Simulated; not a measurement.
# Zr2Pd, a composed functional: a self-consistent calculation at fixed positions

Program: an electronic-structure code (development build), plane waves with its own PAW datasets. The cell is strained, with displaced atoms. It was generated, and needn't be a real material.

## Input

Lengths are in Å, energies in eV and positions fractional. Keys for the starting density, mixing and convergence are left out.

```yaml
crystal:
  lattice:
    - [0.045515, 3.285951, 0.014047]
    - [3.275588, 0.045515, 0.01207]
    - [1.640684, 1.642611, -5.468664]
  atoms:
    - { symbol: Zr, position: [0.419551, 0.345863, 0.306485], spin: 0.0 }
    - { symbol: Zr, position: [0.694634, 0.745508, 0.667747], spin: 0.0 }
    - { symbol: Pd, position: [0.082618, 0.945292, 0.982855], spin: 1.0 }
kpoints:
  mp_grid: { grid: [3, 3, 2], shift: [0, 0, 0] }
magnetization:
  spin_polarized: true
scf:
  occupations: { method: fermi_dirac }
hamiltonian:
  pseudopotentials: { kind: paw }
  xc:
    exchange: hjs_pbesol
    correlation: pbesol
    exx: { coeff: 0.161, omega: 0.202 }
basis:
  ecutwfc: 420
```

## Result

The hybrid ran on the mesh above. Its free energy and density were then corrected to a 6×6×4 mesh, by adding the change that a PBEsol run showed between the two meshes.

- Free energy: -15200.8138 eV per cell, -5066.9379 eV per atom (its zero depends on the PAW datasets)
- Valence electrons: 42
- k-points at the start of the run: 10
- Spin: collinear, with every site's spin moment under 0.01 μB

Electrons near each atom are the smooth valence density's integral over a sphere (radii in Å: Zr 1.40, Pd 1.40). The spheres may overlap, only waves up to 11 Å⁻¹ are summed, and the values aren't ionic charges.

| Atom | Electrons |
|---|---|
| Zr 1 | 10.08 |
| Zr 2 | 10.14 |
| Pd 3 | 17.47 |

Long-wave Fourier components of the smooth valence density, as the integral over the cell of the density times exp(-iG·r), in electrons:

| h k l | d, Å | Re | Im |
|---|---|---|---|
| 0 0 1 | 5.481 | 7.55 | 1.04 |
| 1 0 0 | 3.154 | 2.99 | -3.19 |
| 0 1 0 | 3.144 | 7.71 | 5.19 |
| 1 0 1 | 3.139 | 6.16 | -3.46 |
| 0 1 1 | 3.131 | 2.02 | 7.15 |
| 0 0 2 | 2.741 | 3.94 | 1.25 |
| 1 0 -1 | 2.453 | 15.6 | -9.33 |
| 0 1 -1 | 2.447 | 17.5 | -0.93 |
| 1 0 2 | 2.433 | 17.7 | -4.57 |
| 0 1 2 | 2.430 | 16.2 | 4.05 |
| 1 1 1 | 2.352 | 16.1 | -5.07 |
| 1 -1 0 | 2.288 | 13.1 | -7.25 |
| 1 1 0 | 2.170 | 5.14 | 0.81 |
| 1 1 2 | 2.153 | 6.20 | 1.38 |

This state isn't known to be the ground state.
